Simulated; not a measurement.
# ScCuGa3, r2SCAN: a self-consistent calculation at fixed positions

Program: an electronic-structure code (development build), plane waves with its own PAW datasets. The cell is a known structure type with other elements put in, at an estimated volume. It was generated, and needn't be a real material.

## Input

Lengths are in Å, energies in eV and positions fractional. Keys for the starting density, mixing and convergence are left out.

```yaml
crystal:
  lattice:
    - [0.0, 4.06392, 0.0]
    - [4.06392, 0.0, 0.0]
    - [2.03196, 2.03196, -4.956071]
  atoms:
    - { symbol: Sc, position: [0.1336, 0.1336, 0.7328] }
    - { symbol: Cu, position: [0.5204, 0.5204, 0.9592] }
    - { symbol: Ga, position: [0.8827, 0.3827, 0.2346] }
    - { symbol: Ga, position: [0.3827, 0.8827, 0.2346] }
    - { symbol: Ga, position: [0.7515, 0.7515, 0.497] }
kpoints:
  mp_grid: { grid: [5, 5, 4], shift: [0.0, 0.0, 0.5] }
magnetization:
  spin_polarized: false
scf:
  occupations: { method: cold, width: 0.1692 }
  lower_state_search: "off"
hamiltonian:
  pseudopotentials: { kind: paw }
  xc: r2scan
basis:
  ecutwfc: 500
```

## Result

- Free energy: -20144.1819 eV per cell, -4028.8364 eV per atom (its zero depends on the PAW datasets)
- Energy extrapolated to zero smearing: -20144.1824 eV per cell
- Valence electrons: 69
- k-points at the start of the run: 30
- Spin: not polarised

Electrons near each atom are the smooth valence density's integral over a sphere (radii in Å: Sc 1.40, Cu 1.40, Ga 1.40). The spheres may overlap, only waves up to 11 Å⁻¹ are summed, and the values aren't ionic charges.

| Atom | Electrons |
|---|---|
| Sc 1 | 9.28 |
| Cu 2 | 18.83 |
| Ga 3 | 12.21 |
| Ga 4 | 12.21 |
| Ga 5 | 12.50 |

Long-wave Fourier components of the smooth valence density, as its integral over the cell times exp(-iG·r), in electrons:

| h k l | d, Å | Re | Im |
|---|---|---|---|
| 0 0 1 | 4.956 | 6.62 | -9.47 |
| 0 1 0 | 3.760 | -10.8 | 6.72 |
| 0 1 1 | 3.760 | -10.8 | -6.72 |
| 1 0 0 | 3.760 | -10.8 | 6.72 |
| 1 0 1 | 3.760 | -10.8 | -6.72 |
| 1 1 1 | 2.874 | 11.3 | 0.00 |
| 1 -1 0 | 2.874 | 11.3 | 0.00 |
| 0 1 2 | 2.564 | -17.1 | 6.41 |
| 0 1 -1 | 2.564 | -17.1 | -6.41 |
| 1 0 2 | 2.564 | -17.1 | 6.41 |
| 1 0 -1 | 2.564 | -17.1 | -6.41 |
| 1 1 0 | 2.486 | 2.51 | -24.5 |
| 1 1 2 | 2.486 | 2.51 | 24.5 |
| 1 -1 1 | 2.486 | 2.51 | 24.5 |

This state isn't known to be the ground state.
